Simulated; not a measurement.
# CeRu2Sn2, PBE: a self-consistent calculation at fixed positions

Program: an electronic-structure code (development build), plane waves with its own PAW datasets. The cell is a known structure type with other elements put in, then strained and with its atoms displaced. It was generated, and needn't be a real material.

## Input

Lengths are in Å, energies in eV and positions fractional. Keys for the starting density, mixing and convergence are left out.

```yaml
crystal:
  lattice:
    - [-0.005876, 4.411596, -0.000822]
    - [4.40528, -0.005876, 0.002804]
    - [2.196214, 2.203882, -5.476694]
  atoms:
    - { symbol: Ce, position: [0.028179, 0.924097, 0.054605] }
    - { symbol: Ru, position: [0.734341, 0.271671, 0.516408] }
    - { symbol: Ru, position: [0.270265, 0.781986, 0.528039] }
    - { symbol: Sn, position: [0.301903, 0.328084, 0.289734] }
    - { symbol: Sn, position: [0.55592, 0.647394, 0.775586] }
kpoints:
  mp_grid: { grid: [5, 5, 4], shift: [0.0, 0.0, 0.5] }
magnetization:
  spin_polarized: false
scf:
  occupations: { method: fermi_dirac }
  lower_state_search: "off"
hamiltonian:
  pseudopotentials: { kind: paw }
  xc: pbe
basis:
  ecutwfc: 420
```

## Result

- Free energy: -30380.1306 eV per cell, -6076.0261 eV per atom (its zero depends on the PAW datasets)
- Energy extrapolated to zero smearing: -30379.9894 eV per cell
- Valence electrons: 72
- k-points at the start of the run: 50
- Spin: not polarised

Electrons near each atom are the smooth valence density's integral over a sphere (radii in Å: Ce 1.40, Ru 1.40, Sn 1.40). The spheres may overlap, only waves up to 11 Å⁻¹ are summed, and the values aren't ionic charges.

| Atom | Electrons |
|---|---|
| Ce 1 | 9.32 |
| Ru 2 | 15.27 |
| Ru 3 | 15.44 |
| Sn 4 | 12.87 |
| Sn 5 | 12.80 |

Long-wave Fourier components of the smooth valence density, as its integral over the cell times exp(-iG·r), in electrons:

| h k l | d, Å | Re | Im |
|---|---|---|---|
| 0 0 1 | 5.478 | -19.9 | 1.08 |
| 1 0 1 | 4.093 | -3.98 | -7.35 |
| 1 0 0 | 4.092 | -8.76 | -7.37 |
| 0 1 0 | 4.089 | -4.02 | 2.25 |
| 0 1 1 | 4.085 | -11.3 | 3.60 |
| 1 -1 0 | 3.121 | -0.61 | -0.06 |
| 1 1 1 | 3.113 | 1.89 | 11.3 |
| 1 0 2 | 2.814 | 11.0 | -1.68 |
| 0 1 -1 | 2.813 | 15.6 | 6.67 |
| 1 0 -1 | 2.812 | 14.5 | 7.77 |
| 0 1 2 | 2.810 | 14.5 | -4.70 |
| 0 0 2 | 2.739 | 6.01 | -1.23 |
| 1 -1 1 | 2.713 | 15.7 | -3.50 |
| 1 -1 -1 | 2.711 | 22.3 | 5.19 |

This state isn't known to be the ground state.
